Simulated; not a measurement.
# SCOH4, a composed functional: a self-consistent calculation at fixed positions

Program: an electronic-structure code (development build), plane waves with its own PAW datasets. The system is an isolated atom, molecule or cluster in a periodic box.

## Input

Lengths are in Å, energies in eV and positions fractional. Keys for the starting density, mixing and convergence are left out.

```yaml
crystal:
  lattice:
    - [13.849452, 0.0, 0.0]
    - [0.0, 14.240373, 0.0]
    - [0.0, 0.0, 14.001539]
  atoms:
    - { symbol: S, position: [0.512526023, 0.39927299, 0.435114643] }
    - { symbol: C, position: [0.48210705, 0.487293063, 0.527485111] }
    - { symbol: O, position: [0.550618934, 0.57208748, 0.49896994] }
    - { symbol: H, position: [0.589456942, 0.442082085, 0.406083681] }
    - { symbol: H, position: [0.410543058, 0.522216276, 0.513402028] }
    - { symbol: H, position: [0.494248285, 0.4770694, 0.593916319] }
    - { symbol: H, position: [0.513099687, 0.60072701, 0.455014422] }
kpoints:
  mp_grid: { grid: [1, 1, 1], shift: [0.0, 0.0, 0.0] }
magnetization:
  spin_polarized: false
scf:
  occupations: { method: fixed }
  lower_state_search: "off"
hamiltonian:
  pseudopotentials: { kind: paw }
  xc:
    exchange: { pbe: { weight: 1.0, kappa: 1.12, mu: 0.22 } }
    correlation: pbe
basis:
  ecutwfc: 420
```

## Result

- Free energy: -1786.8027 eV per cell, -255.2575 eV per atom (its zero depends on the PAW datasets)
- Valence electrons: 20
- k-points at the start of the run: 1
- Spin: not polarised

Electrons near each atom are the smooth valence density's integral over a sphere (radii in Å: S 1.32, C 1.06, O 0.95, H 0.66). The spheres may overlap, only waves up to 11 Å⁻¹ are summed, and the values aren't ionic charges.

| Atom | Electrons |
|---|---|
| S 1 | 5.67 |
| C 2 | 4.41 |
| O 3 | 5.88 |
| H 4 | 0.81 |
| H 5 | 0.84 |
| H 6 | 1.07 |
| H 7 | 1.25 |

Long-wave Fourier components of the smooth valence density, as its integral over the cell times exp(-iG·r), in electrons:

| h k l | d, Å | Re | Im |
|---|---|---|---|
| 0 1 0 | 14.240 | -17.4 | -0.95 |
| 0 0 1 | 14.002 | -18.6 | -1.84 |
| 1 0 0 | 13.850 | -18.8 | 2.02 |
| 0 1 1 | 9.984 | 15.0 | 1.80 |
| 0 1 -1 | 9.984 | 17.5 | -0.76 |
| 1 1 0 | 9.928 | 16.0 | -0.69 |
| 1 -1 0 | 9.928 | 16.9 | -2.60 |
| 1 0 1 | 9.846 | 18.1 | -0.19 |
| 1 0 -1 | 9.846 | 16.9 | -3.59 |
| 1 1 1 | 8.099 | -14.1 | -0.33 |
| 1 1 -1 | 8.099 | -15.5 | 2.31 |
| 1 -1 1 | 8.099 | -17.5 | 1.08 |
| 1 -1 -1 | 8.099 | -14.1 | 3.09 |
| 0 2 0 | 7.120 | 11.2 | 0.77 |

This state isn't known to be the ground state.
